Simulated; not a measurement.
# YbBi2O4Br, a composed functional: a self-consistent calculation at fixed positions

Program: an electronic-structure code (development build), plane waves with its own PAW datasets. The cell is a known structure type with other elements put in, at an estimated volume. It was generated, and needn't be a real material.

## Input

Lengths are in Å, energies in eV and positions fractional. Keys for the starting density, mixing and convergence are left out.

```yaml
crystal:
  lattice:
    - [3.812918, 0.0, 0.0]
    - [0.0, 3.812918, 0.0]
    - [0.0, 0.0, 9.053795]
  atoms:
    - { symbol: Yb, position: [0.0, 0.0, 0.0] }
    - { symbol: Bi, position: [0.5, 0.5, 0.7293] }
    - { symbol: Bi, position: [0.5, 0.5, 0.2707] }
    - { symbol: O, position: [0.5, 0.0, 0.854] }
    - { symbol: O, position: [0.0, 0.5, 0.854] }
    - { symbol: O, position: [0.5, 0.0, 0.146] }
    - { symbol: O, position: [0.0, 0.5, 0.146] }
    - { symbol: Br, position: [0.0, 0.0, 0.5] }
kpoints:
  mp_grid: { grid: [5, 5, 2], shift: [0.0, 0.0, 0.5] }
magnetization:
  spin_polarized: false
scf:
  occupations: { method: gaussian, width: 0.2751 }
  lower_state_search: "off"
hamiltonian:
  pseudopotentials: { kind: paw }
  xc:
    exchange: { pbe: { weight: 1.0, kappa: 0.985, mu: 0.2792 } }
    correlation: pbe
basis:
  ecutwfc: 420
```

## Result

- Free energy: -44004.7682 eV per cell, -5500.5960 eV per atom (its zero depends on the PAW datasets)
- Energy extrapolated to zero smearing: -44004.6366 eV per cell
- Valence electrons: 85
- k-points at the start of the run: 6
- Spin: not polarised

Electrons near each atom are the smooth valence density's integral over a sphere (radii in Å: Yb 1.40, Bi 1.40, O 0.95, Br 1.40). The spheres may overlap, only waves up to 11 Å⁻¹ are summed, and the values aren't ionic charges.

| Atom | Electrons |
|---|---|
| Yb 1 | 22.14 |
| Bi 2 | 12.78 |
| Bi 3 | 12.78 |
| O 4 | 5.74 |
| O 5 | 5.74 |
| O 6 | 5.74 |
| O 7 | 5.74 |
| Br 8 | 6.12 |

Long-wave Fourier components of the smooth valence density, as its integral over the cell times exp(-iG·r), in electrons:

| h k l | d, Å | Re | Im |
|---|---|---|---|
| 0 0 1 | 9.054 | 27.0 | 0.00 |
| 0 0 2 | 4.527 | -1.94 | 0.00 |
| 0 1 0 | 3.813 | 3.32 | 0.00 |
| 1 0 0 | 3.813 | 3.32 | 0.00 |
| 0 1 1 | 3.514 | 16.6 | 0.00 |
| 0 1 -1 | 3.514 | 16.6 | 0.00 |
| 1 0 1 | 3.514 | 16.6 | 0.00 |
| 1 0 -1 | 3.514 | 16.6 | 0.00 |
| 0 0 3 | 3.018 | 2.72 | 0.00 |
| 0 1 2 | 2.916 | 33.6 | 0.00 |
| 0 1 -2 | 2.916 | 33.6 | 0.00 |
| 1 0 2 | 2.916 | 33.6 | 0.00 |
| 1 0 -2 | 2.916 | 33.6 | 0.00 |
| 1 1 0 | 2.696 | 14.6 | 0.00 |

This state isn't known to be the ground state.
